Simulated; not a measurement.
# H6Cs2Be2, a composed functional: a self-consistent calculation at fixed positions

Program: an electronic-structure code (development build), plane waves with its own PAW datasets. The cell is strained, with displaced atoms. It was generated, and needn't be a real material.

## Input

Lengths are in Å, energies in eV and positions fractional. Keys for the starting density, mixing and convergence are left out.

```yaml
crystal:
  lattice:
    - [5.171468, 0.1146, 0.157638]
    - [0.133464, 5.987545, 0.081515]
    - [-2.224971, 0.048058, 7.310357]
  atoms:
    - { symbol: H, position: [0.912142, 0.276093, 0.639021] }
    - { symbol: H, position: [0.122586, 0.749244, 0.354478] }
    - { symbol: Cs, position: [0.167837, 0.768867, 0.769586] }
    - { symbol: Cs, position: [0.793795, 0.250255, 0.234555] }
    - { symbol: H, position: [0.682574, 0.492211, 0.826133] }
    - { symbol: H, position: [0.301458, 0.939862, 0.161093] }
    - { symbol: H, position: [0.328006, 0.513174, 0.162537] }
    - { symbol: H, position: [0.681712, 0.052694, 0.82607] }
    - { symbol: Be, position: [0.795968, 0.230131, 0.774919] }
    - { symbol: Be, position: [0.265112, 0.753484, 0.222071] }
kpoints:
  mp_grid: { grid: [4, 3, 3], shift: [0.0, 0.5, 0.5] }
magnetization:
  spin_polarized: false
scf:
  occupations: { method: fermi_dirac }
  lower_state_search: "off"
hamiltonian:
  pseudopotentials: { kind: paw }
  xc:
    exchange: { pbe: { weight: 1.0, kappa: 0.885, mu: 0.273 } }
    correlation: lda
basis:
  ecutwfc: 420
```

## Result

- Free energy: -11871.7249 eV per cell, -1187.1725 eV per atom (its zero depends on the PAW datasets)
- Energy extrapolated to zero smearing: -11871.7249 eV per cell
- Valence electrons: 28
- k-points at the start of the run: 19
- Spin: not polarised

Electrons near each atom are the smooth valence density's integral over a sphere (radii in Å: H 0.66, Cs 1.40, Be 1.31). The spheres may overlap, only waves up to 11 Å⁻¹ are summed, and the values aren't ionic charges.

| Atom | Electrons |
|---|---|
| H 1 | 0.75 |
| H 2 | 0.73 |
| Cs 3 | 6.69 |
| Cs 4 | 6.69 |
| H 5 | 0.65 |
| H 6 | 0.80 |
| H 7 | 0.69 |
| H 8 | 0.75 |
| Be 9 | 2.12 |
| Be 10 | 2.30 |

Long-wave Fourier components of the smooth valence density, as its integral over the cell times exp(-iG·r), in electrons:

| h k l | d, Å | Re | Im |
|---|---|---|---|
| 0 0 1 | 7.373 | 2.87 | 0.05 |
| 0 1 0 | 5.982 | 0.58 | 0.10 |
| 1 0 0 | 4.989 | 4.60 | 0.28 |
| 1 0 -1 | 4.751 | -5.09 | -1.71 |
| 0 1 1 | 4.704 | -6.32 | 0.91 |
| 0 1 -1 | 4.588 | 6.39 | -0.33 |
| 1 1 0 | 3.929 | 12.5 | 0.06 |
| 1 1 -1 | 3.778 | 2.80 | 0.79 |
| 1 -1 0 | 3.740 | -11.1 | -1.08 |
| 1 0 1 | 3.705 | 0.72 | 1.16 |
| 0 0 2 | 3.687 | -12.3 | -0.03 |
| 1 -1 -1 | 3.665 | -3.15 | -0.98 |
| 1 0 -2 | 3.426 | -1.92 | -0.74 |
| 1 1 1 | 3.222 | -0.61 | -0.42 |

This state isn't known to be the ground state.
